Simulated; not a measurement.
# Mo4PbIn2, r2SCAN: a self-consistent calculation at fixed positions

Program: an electronic-structure code (development build), plane waves with its own PAW datasets. The cell is a known structure type with other elements put in, at an estimated volume. It was generated, and needn't be a real material.

## Input

Lengths are in Å, energies in eV and positions fractional. Keys for the starting density, mixing and convergence are left out.

```yaml
crystal:
  lattice:
    - [0.0, 5.277712, 0.0]
    - [5.277712, 0.0, 0.0]
    - [2.638856, 2.638856, -5.402238]
  atoms:
    - { symbol: Mo, position: [0.367, 0.407, 0.726] }
    - { symbol: Mo, position: [0.593, 0.093, 0.274] }
    - { symbol: Mo, position: [0.907, 0.867, 0.726] }
    - { symbol: Mo, position: [0.133, 0.633, 0.274] }
    - { symbol: Pb, position: [0.0, 0.0, 0.0] }
    - { symbol: In, position: [0.75, 0.25, 0.5] }
    - { symbol: In, position: [0.5, 0.5, 0.0] }
kpoints:
  mp_grid: { grid: [4, 4, 4], shift: [0.0, 0.0, 0.0] }
magnetization:
  spin_polarized: false
scf:
  occupations: { method: fermi_dirac }
  lower_state_search: "off"
hamiltonian:
  pseudopotentials: { kind: paw }
  xc: r2scan
basis:
  ecutwfc: 500
```

## Result

- Free energy: -42992.8056 eV per cell, -6141.8294 eV per atom (its zero depends on the PAW datasets)
- Energy extrapolated to zero smearing: -42992.6669 eV per cell
- Valence electrons: 96
- k-points at the start of the run: 14
- Spin: not polarised

Electrons near each atom are the smooth valence density's integral over a sphere (radii in Å: Mo 1.40, Pb 1.40, In 1.40). The spheres may overlap, only waves up to 11 Å⁻¹ are summed, and the values aren't ionic charges.

| Atom | Electrons |
|---|---|
| Mo 1 | 12.83 |
| Mo 2 | 12.83 |
| Mo 3 | 12.83 |
| Mo 4 | 12.83 |
| Pb 5 | 12.97 |
| In 6 | 12.44 |
| In 7 | 12.36 |

Long-wave Fourier components of the smooth valence density, as its integral over the cell times exp(-iG·r), in electrons:

| h k l | d, Å | Re | Im |
|---|---|---|---|
| 0 0 1 | 5.402 | 4.35 | 0.00 |
| 0 1 0 | 4.742 | 0.40 | -6.08 |
| 0 1 1 | 4.742 | 0.40 | 6.08 |
| 1 0 0 | 4.742 | 0.40 | 6.08 |
| 1 0 1 | 4.742 | 0.40 | -6.08 |
| 1 1 1 | 3.732 | 8.53 | 0.00 |
| 1 -1 0 | 3.732 | 8.53 | 0.00 |
| 1 1 0 | 3.071 | 23.1 | 30.6 |
| 1 1 2 | 3.071 | 23.1 | -30.6 |
| 1 -1 1 | 3.071 | 23.1 | 30.6 |
| 1 -1 -1 | 3.071 | 23.1 | -30.6 |
| 0 1 2 | 2.975 | -0.09 | -9.49 |
| 0 1 -1 | 2.975 | -0.09 | 9.49 |
| 1 0 2 | 2.975 | -0.09 | 9.49 |

This state isn't known to be the ground state.
